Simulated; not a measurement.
# Al3F9, a composed functional: a self-consistent calculation at fixed positions

Program: an electronic-structure code (development build), plane waves with its own PAW datasets. The cell is strained, with displaced atoms. It was generated, and needn't be a real material.

## Input

Lengths are in Å, energies in eV and positions fractional. Keys for the starting density, mixing and convergence are left out.

```yaml
crystal:
  lattice:
    - [4.811905, 0.022476, 0.045866]
    - [-2.386488, 4.110123, -0.040679]
    - [0.058146, -0.025978, 6.244751]
  atoms:
    - { symbol: Al, position: [0.994517, 0.987688, 0.997932] }
    - { symbol: Al, position: [0.341259, 0.668362, 0.666818] }
    - { symbol: Al, position: [0.657595, 0.31941, 0.327438] }
    - { symbol: F, position: [0.66372, 0.664886, 0.493953] }
    - { symbol: F, position: [0.327818, 0.990723, 0.499405] }
    - { symbol: F, position: [0.999122, 0.318475, 0.494461] }
    - { symbol: F, position: [0.169308, 0.83522, 0.162514] }
    - { symbol: F, position: [0.182629, 0.344615, 0.163076] }
    - { symbol: F, position: [0.662487, 0.819926, 0.160778] }
    - { symbol: F, position: [0.830365, 0.164734, 0.827708] }
    - { symbol: F, position: [0.338008, 0.159936, 0.831501] }
    - { symbol: F, position: [0.834787, 0.68054, 0.824393] }
kpoints:
  mp_grid: { grid: [4, 5, 3], shift: [0.0, 0.0, 0.0] }
magnetization:
  spin_polarized: false
scf:
  occupations: { method: cold, width: 0.141 }
  lower_state_search: "off"
hamiltonian:
  pseudopotentials: { kind: paw }
  xc: { exchange: r2scan, correlation: pbesol }
basis:
  ecutwfc: 500
```

## Result

- Free energy: -8936.9379 eV per cell, -744.7448 eV per atom (its zero depends on the PAW datasets)
- Energy extrapolated to zero smearing: -8936.9379 eV per cell
- Valence electrons: 72
- k-points at the start of the run: 31
- Spin: not polarised

Electrons near each atom are the smooth valence density's integral over a sphere (radii in Å: Al 1.40, F 0.96). The spheres may overlap, only waves up to 11 Å⁻¹ are summed, and the values aren't ionic charges.

| Atom | Electrons |
|---|---|
| Al 1 | 6.30 |
| Al 2 | 1.97 |
| Al 3 | 1.90 |
| F 4 | 6.80 |
| F 5 | 6.80 |
| F 6 | 6.77 |
| F 7 | 6.83 |
| F 8 | 6.81 |
| F 9 | 6.83 |
| F 10 | 6.81 |
| F 11 | 6.82 |
| F 12 | 6.86 |

Long-wave Fourier components of the smooth valence density, as the integral over the cell of the density times exp(-iG·r), in electrons:

| h k l | d, Å | Re | Im |
|---|---|---|---|
| 0 0 1 | 6.244 | 0.26 | 0.12 |
| 1 0 0 | 4.172 | 5.65 | -0.41 |
| 1 -1 0 | 4.138 | 7.42 | 0.11 |
| 0 1 0 | 4.121 | 7.14 | 0.97 |
| 1 0 1 | 3.489 | -5.59 | 0.13 |
| 1 -1 1 | 3.482 | 12.2 | -0.62 |
| 0 1 -1 | 3.453 | -4.62 | -0.95 |
| 1 0 -1 | 3.450 | 12.1 | -0.92 |
| 0 1 1 | 3.426 | 11.8 | 2.03 |
| 1 -1 -1 | 3.417 | -4.48 | 0.11 |
| 0 0 2 | 3.122 | 0.18 | -0.20 |
| 1 -1 2 | 2.517 | 4.82 | 0.55 |
| 1 0 2 | 2.514 | -10.4 | -0.38 |
| 0 1 -2 | 2.499 | -9.86 | -0.71 |

This state isn't known to be the ground state.
